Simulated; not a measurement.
# Co2Sb2S2, r2SCAN +U: a self-consistent calculation at fixed positions

Program: an electronic-structure code (development build), plane waves with its own PAW datasets. The cell matches entry 9004093 of the Crystallography Open Database, at 1.023 times its volume per atom.

## Input

Lengths are in Å, energies in eV and positions fractional. Keys for the starting density, mixing and convergence are left out.

```yaml
crystal:
  lattice:
    - [4.90971634, 0.0, 0.0]
    - [0.0, 5.89609276, 0.0]
    - [0.0, 0.0, 3.63518501]
  atoms:
    - { symbol: Co, position: [0.2806, 0.0, 0.0], spin: 3.0 }
    - { symbol: Co, position: [0.7194, 0.5, 0.5], spin: 3.0 }
    - { symbol: Sb, position: [0.0412, 0.374, 0.0] }
    - { symbol: Sb, position: [0.9588, 0.874, 0.5] }
    - { symbol: S, position: [0.454, 0.6337, 0.0] }
    - { symbol: S, position: [0.546, 0.1337, 0.5] }
kpoints:
  mp_grid: { grid: [4, 3, 5], shift: [0.0, 0.0, 0.5] }
magnetization:
  spin_polarized: true
scf:
  occupations: { method: fermi_dirac, width: 0.01 }
hamiltonian:
  pseudopotentials: { kind: paw }
  xc: r2scan
  hubbard:
    projectors: all-electron-ortho-atomic
    sites: [{ species: Co, l: d, u: 1.94, j: 0.66 }]
basis:
  ecutwfc: 500
```

## Result

- Free energy: -25073.4181 eV per cell, -4178.9030 eV per atom (its zero depends on the PAW datasets)
- Energy extrapolated to zero smearing: -25073.4181 eV per cell
- Valence electrons: 76
- k-points at the start of the run: 31 (the crystal's symmetry wasn't imposed)
- Spin: collinear
- Total spin moment of the cell: about 0.0 μB

Electrons near each atom are the smooth valence density's integral over a sphere (radii in Å: Co 1.39, Sb 1.40, S 1.32). The spheres may overlap, only waves up to 11 Å⁻¹ are summed, and the values aren't ionic charges. The spin moments are the program's own, from other spheres that don't overlap.

| Atom | Electrons | Spin moment, μB |
|---|---|---|
| Co 1 | 17.05 | -0.47 |
| Co 2 | 17.05 | 0.47 |
| Sb 3 | 13.22 | -0.04 |
| Sb 4 | 13.22 | 0.04 |
| S 5 | 5.45 | 0.00 |
| S 6 | 5.45 | 0.00 |

Long-wave Fourier components of the smooth valence density, as its integral over the cell times exp(-iG·r), in electrons:

| h k l | d, Å | Re | Im |
|---|---|---|---|
| 1 0 0 | 4.910 | 8.91 | 0.00 |
| 1 1 0 | 3.773 | -2.30 | -22.4 |
| 1 -1 0 | 3.773 | 2.30 | -22.4 |
| 0 1 1 | 3.094 | 9.32 | -8.87 |
| 0 1 -1 | 3.094 | 9.32 | -8.87 |
| 0 2 0 | 2.948 | 24.3 | 12.4 |
| 1 0 1 | 2.921 | 0.00 | -30.4 |
| 1 0 -1 | 2.921 | 0.00 | -30.4 |
| 1 1 1 | 2.618 | -12.5 | -13.6 |
| 1 1 -1 | 2.618 | -12.5 | -13.6 |
| 1 -1 1 | 2.618 | -12.5 | 13.6 |
| 1 -1 -1 | 2.618 | -12.5 | 13.6 |
| 1 2 0 | 2.527 | -4.07 | 18.2 |
| 1 -2 0 | 2.527 | -4.07 | -18.2 |

This state isn't known to be the ground state.
